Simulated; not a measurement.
# B2Fe2O6, a composed functional: a self-consistent calculation at fixed positions

Program: an electronic-structure code (development build), plane waves with its own PAW datasets. The cell is strained, with displaced atoms. It was generated, and needn't be a real material.

## Input

Lengths are in Å, energies in eV and positions fractional. Keys for the starting density, mixing and convergence are left out.

```yaml
crystal:
  lattice:
    - [2.377107, 4.082975, -0.084669]
    - [-2.495228, 4.151172, -0.041784]
    - [-0.005411, -2.820958, 4.829637]
  atoms:
    - { symbol: B, position: [0.24915, 0.249222, 0.754031] }
    - { symbol: B, position: [0.746182, 0.750212, 0.249632] }
    - { symbol: Fe, position: [0.999015, 0.996307, 0.997026] }
    - { symbol: Fe, position: [0.503627, 0.500091, 0.499774] }
    - { symbol: O, position: [0.552773, 0.955814, 0.752291] }
    - { symbol: O, position: [0.248681, 0.544413, 0.745941] }
    - { symbol: O, position: [0.953637, 0.253306, 0.750347] }
    - { symbol: O, position: [0.449734, 0.050308, 0.25406] }
    - { symbol: O, position: [0.749829, 0.454656, 0.247518] }
    - { symbol: O, position: [0.045295, 0.750887, 0.247849] }
kpoints:
  mp_grid: { grid: [5, 5, 4], shift: [0.5, 0.5, 0.5] }
magnetization:
  spin_polarized: false
scf:
  occupations: { method: gaussian, width: 0.017 }
  lower_state_search: "off"
hamiltonian:
  pseudopotentials: { kind: paw }
  xc: { exchange: rpw86, correlation: pbe }
basis:
  ecutwfc: 420
```

## Result

- Free energy: -12768.8620 eV per cell, -1276.8862 eV per atom (its zero depends on the PAW datasets)
- Energy extrapolated to zero smearing: -12768.8607 eV per cell
- Valence electrons: 74
- k-points at the start of the run: 50
- Spin: not polarised

Electrons near each atom are the smooth valence density's integral over a sphere (radii in Å: B 1.15, Fe 1.40, O 0.95). The spheres may overlap, only waves up to 11 Å⁻¹ are summed, and the values aren't ionic charges.

| Atom | Electrons |
|---|---|
| B 1 | 4.68 |
| B 2 | 4.63 |
| Fe 3 | 15.67 |
| Fe 4 | 15.60 |
| O 5 | 5.76 |
| O 6 | 5.74 |
| O 7 | 5.81 |
| O 8 | 5.75 |
| O 9 | 5.77 |
| O 10 | 5.77 |

Long-wave Fourier components of the smooth valence density, as its integral over the cell times exp(-iG·r), in electrons:

| h k l | d, Å | Re | Im |
|---|---|---|---|
| 0 0 1 | 4.785 | 0.02 | 0.23 |
| 0 1 0 | 4.071 | -0.14 | 0.09 |
| 1 1 -1 | 3.989 | 0.32 | 0.48 |
| 1 0 0 | 3.944 | 0.15 | 0.48 |
| 0 1 -1 | 3.654 | 17.5 | 0.14 |
| 1 0 -1 | 3.636 | 17.9 | -0.34 |
| 1 1 0 | 3.522 | 17.2 | 0.28 |
| 1 1 -2 | 2.748 | 26.9 | -0.05 |
| 0 1 1 | 2.741 | 27.0 | 0.43 |
| 1 0 1 | 2.670 | 26.3 | 0.31 |
| 1 -1 0 | 2.435 | 10.7 | -0.47 |
| 1 2 -1 | 2.420 | 10.7 | 0.32 |
| 1 0 -2 | 2.395 | -0.07 | 0.22 |
| 0 0 2 | 2.393 | -4.35 | 0.34 |

This state isn't known to be the ground state.
